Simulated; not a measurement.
# NiNZr, r2SCAN: a self-consistent calculation at fixed positions

Program: an electronic-structure code (development build), plane waves with its own PAW datasets. The cell is a known structure type with other elements put in, at an estimated volume. It was generated, and needn't be a real material.

## Input

Lengths are in Å, energies in eV and positions fractional. Keys for the starting density, mixing and convergence are left out.

```yaml
crystal:
  lattice:
    - [2.006062, 3.474597, 0.0]
    - [-2.006062, 3.474597, 0.0]
    - [0.0, 0.0, 3.779382]
  atoms:
    - { symbol: Ni, position: [0.6667, 0.6666, 0.0] }
    - { symbol: "N", position: [0.6667, 0.6666, 0.5] }
    - { symbol: Zr, position: [0.0, 0.0, 0.5] }
kpoints:
  mp_grid: { grid: [5, 5, 5], shift: [0.0, 0.0, 0.0] }
magnetization:
  spin_polarized: false
scf:
  occupations: { method: fermi_dirac }
  lower_state_search: "off"
hamiltonian:
  pseudopotentials: { kind: paw }
  xc: r2scan
basis:
  ecutwfc: 500
```

## Result

- Free energy: -10427.1740 eV per cell, -3475.7247 eV per atom (its zero depends on the PAW datasets)
- Energy extrapolated to zero smearing: -10427.1464 eV per cell
- Valence electrons: 35
- k-points at the start of the run: 27
- Spin: not polarised

Electrons near each atom are the smooth valence density's integral over a sphere (radii in Å: Ni 1.38, N 1.02, Zr 1.40). The spheres may overlap, only waves up to 11 Å⁻¹ are summed, and the values aren't ionic charges.

| Atom | Electrons |
|---|---|
| Ni 1 | 17.98 |
| N 2 | 4.97 |
| Zr 3 | 9.81 |

Long-wave Fourier components of the smooth valence density, as its integral over the cell times exp(-iG·r), in electrons:

| h k l | d, Å | Re | Im |
|---|---|---|---|
| 0 0 1 | 3.779 | 3.85 | 0.00 |
| 0 1 0 | 3.475 | -2.29 | 15.9 |
| 1 1 0 | 3.475 | -2.28 | -15.9 |
| 1 0 0 | 3.475 | -2.28 | 15.9 |
| 0 1 1 | 2.558 | -9.52 | 8.19 |
| 0 1 -1 | 2.558 | -9.52 | 8.19 |
| 1 0 1 | 2.558 | -9.52 | 8.20 |
| 1 0 -1 | 2.558 | -9.52 | 8.20 |
| 1 1 1 | 2.558 | -9.52 | -8.20 |
| 1 1 -1 | 2.558 | -9.52 | -8.20 |
| 1 2 0 | 2.006 | 15.8 | 0.01 |
| 1 -1 0 | 2.006 | 15.8 | -0.01 |
| 2 1 0 | 2.006 | 15.8 | 0.00 |
| 0 0 2 | 1.890 | 14.8 | 0.00 |

This state isn't known to be the ground state.
